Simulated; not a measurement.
# C2H4Cl2F2, r2SCAN: a self-consistent calculation at fixed positions

Program: an electronic-structure code (development build), plane waves with its own PAW datasets. The cell is a crystal's, with a point defect. It was generated, and needn't be a real material.

## Input

Lengths are in Å, energies in eV and positions fractional. Keys for the starting density, mixing and convergence are left out.

```yaml
crystal:
  lattice:
    - [6.924275, -0.01727, -0.007104]
    - [-0.010584, 4.233788, -0.006191]
    - [-1.609839, -0.003116, 4.901745]
  atoms:
    - { symbol: C, position: [0.196328, 0.860973, 0.363996] }
    - { symbol: H, position: [0.80269, 0.366179, 0.62683] }
    - { symbol: H, position: [0.14994, 0.61484, 0.284976] }
    - { symbol: C, position: [0.844097, 0.103427, 0.713484] }
    - { symbol: H, position: [0.267712, 0.912041, 0.578946] }
    - { symbol: H, position: [0.736094, 0.406578, 0.443522] }
    - { symbol: Cl, position: [0.363081, 0.003269, 0.163929] }
    - { symbol: Cl, position: [0.64052, 0.499338, 0.823002] }
    - { symbol: F, position: [0.01029, 0.034434, 0.265899] }
    - { symbol: F, position: [0.976148, 0.56102, 0.734668] }
kpoints:
  mp_grid: { grid: [3, 4, 4], shift: [0.5, 0.0, 0.5] }
magnetization:
  spin_polarized: false
scf:
  occupations: { method: gaussian, width: 0.2158 }
  lower_state_search: "off"
hamiltonian:
  pseudopotentials: { kind: paw }
  xc: r2scan
basis:
  ecutwfc: 500
```

## Result

- Free energy: -4344.2540 eV per cell, -434.4254 eV per atom (its zero depends on the PAW datasets)
- Energy extrapolated to zero smearing: -4344.2540 eV per cell
- Valence electrons: 40
- k-points at the start of the run: 24
- Spin: not polarised

Electrons near each atom are the smooth valence density's integral over a sphere (radii in Å: C 1.06, H 0.66, Cl 1.28, F 0.96). The spheres may overlap, only waves up to 11 Å⁻¹ are summed, and the values aren't ionic charges.

| Atom | Electrons |
|---|---|
| C 1 | 4.39 |
| H 2 | 0.88 |
| H 3 | 0.83 |
| C 4 | 3.04 |
| H 5 | 0.88 |
| H 6 | 0.54 |
| Cl 7 | 6.24 |
| Cl 8 | 6.08 |
| F 9 | 6.78 |
| F 10 | 6.62 |

Long-wave Fourier components of the smooth valence density, as its integral over the cell times exp(-iG·r), in electrons:

| h k l | d, Å | Re | Im |
|---|---|---|---|
| 1 0 0 | 6.576 | 9.15 | 0.26 |
| 0 0 1 | 4.900 | -0.92 | 0.79 |
| 1 0 -1 | 4.696 | 7.83 | 0.14 |
| 0 1 0 | 4.234 | 3.17 | 1.43 |
| 1 -1 0 | 3.569 | -2.82 | -9.62 |
| 1 1 0 | 3.551 | 5.51 | -7.58 |
| 1 0 1 | 3.446 | -15.4 | 1.03 |
| 2 0 0 | 3.288 | 5.06 | 1.46 |
| 2 0 -1 | 3.240 | 0.85 | 0.61 |
| 0 1 -1 | 3.208 | -0.56 | 15.4 |
| 0 1 1 | 3.199 | -1.04 | -16.8 |
| 1 -1 -1 | 3.146 | 1.10 | 4.48 |
| 1 1 -1 | 3.143 | -0.10 | 4.83 |
| 1 -1 1 | 2.679 | 2.65 | -5.69 |

This state isn't known to be the ground state.
